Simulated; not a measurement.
# Se2CoRb, r2SCAN: a self-consistent calculation at fixed positions

Program: an electronic-structure code (development build), plane waves with its own PAW datasets. The cell is a known structure type with other elements put in, then strained and with its atoms displaced. It was generated, and needn't be a real material.

## Input

Lengths are in Å, energies in eV and positions fractional. Keys for the starting density, mixing and convergence are left out.

```yaml
crystal:
  lattice:
    - [4.169206, -0.090658, -0.093631]
    - [-2.163115, 3.656998, 0.20274]
    - [-0.124788, -2.067167, 7.434077]
  atoms:
    - { symbol: Se, position: [0.241693, 0.421442, 0.688419] }
    - { symbol: Se, position: [0.838976, 0.622098, 0.322103] }
    - { symbol: Co, position: [0.546457, 0.980877, 0.485343] }
    - { symbol: Rb, position: [0.956432, 0.968465, 0.019859] }
kpoints:
  mp_grid: { grid: [5, 5, 3], shift: [0.0, 0.0, 0.5] }
magnetization:
  spin_polarized: false
scf:
  occupations: { method: fermi_dirac }
  lower_state_search: "off"
hamiltonian:
  pseudopotentials: { kind: paw }
  xc: r2scan
basis:
  ecutwfc: 500
```

## Result

- Free energy: -19366.5087 eV per cell, -4841.6272 eV per atom (its zero depends on the PAW datasets)
- Energy extrapolated to zero smearing: -19366.4996 eV per cell
- Valence electrons: 58
- k-points at the start of the run: 38
- Spin: not polarised

Electrons near each atom are the smooth valence density's integral over a sphere (radii in Å: Se 1.40, Co 1.39, Rb 1.40). The spheres may overlap, only waves up to 11 Å⁻¹ are summed, and the values aren't ionic charges.

| Atom | Electrons |
|---|---|
| Se 1 | 14.84 |
| Se 2 | 14.95 |
| Co 3 | 15.98 |
| Rb 4 | 7.51 |

Long-wave Fourier components of the smooth valence density, as its integral over the cell times exp(-iG·r), in electrons:

| h k l | d, Å | Re | Im |
|---|---|---|---|
| 0 0 1 | 7.511 | -20.6 | -2.00 |
| 0 0 2 | 3.756 | 2.04 | 2.32 |
| 1 -1 0 | 3.669 | 0.43 | 4.93 |
| 0 1 0 | 3.518 | -0.96 | 5.24 |
| 0 1 -1 | 3.507 | -13.7 | 1.71 |
| 1 0 0 | 3.502 | -1.09 | 3.43 |
| 1 -1 1 | 3.407 | -5.75 | -0.93 |
| 1 0 -1 | 3.373 | -6.03 | 1.98 |
| 1 -1 -1 | 3.197 | 32.3 | -6.73 |
| 1 0 1 | 3.007 | 32.1 | -6.46 |
| 0 1 1 | 2.939 | 10.3 | -5.47 |
| 0 1 -2 | 2.920 | 36.7 | -0.55 |
| 1 0 -2 | 2.777 | 2.84 | 5.43 |
| 1 -1 2 | 2.737 | 1.84 | 0.29 |

This state isn't known to be the ground state.
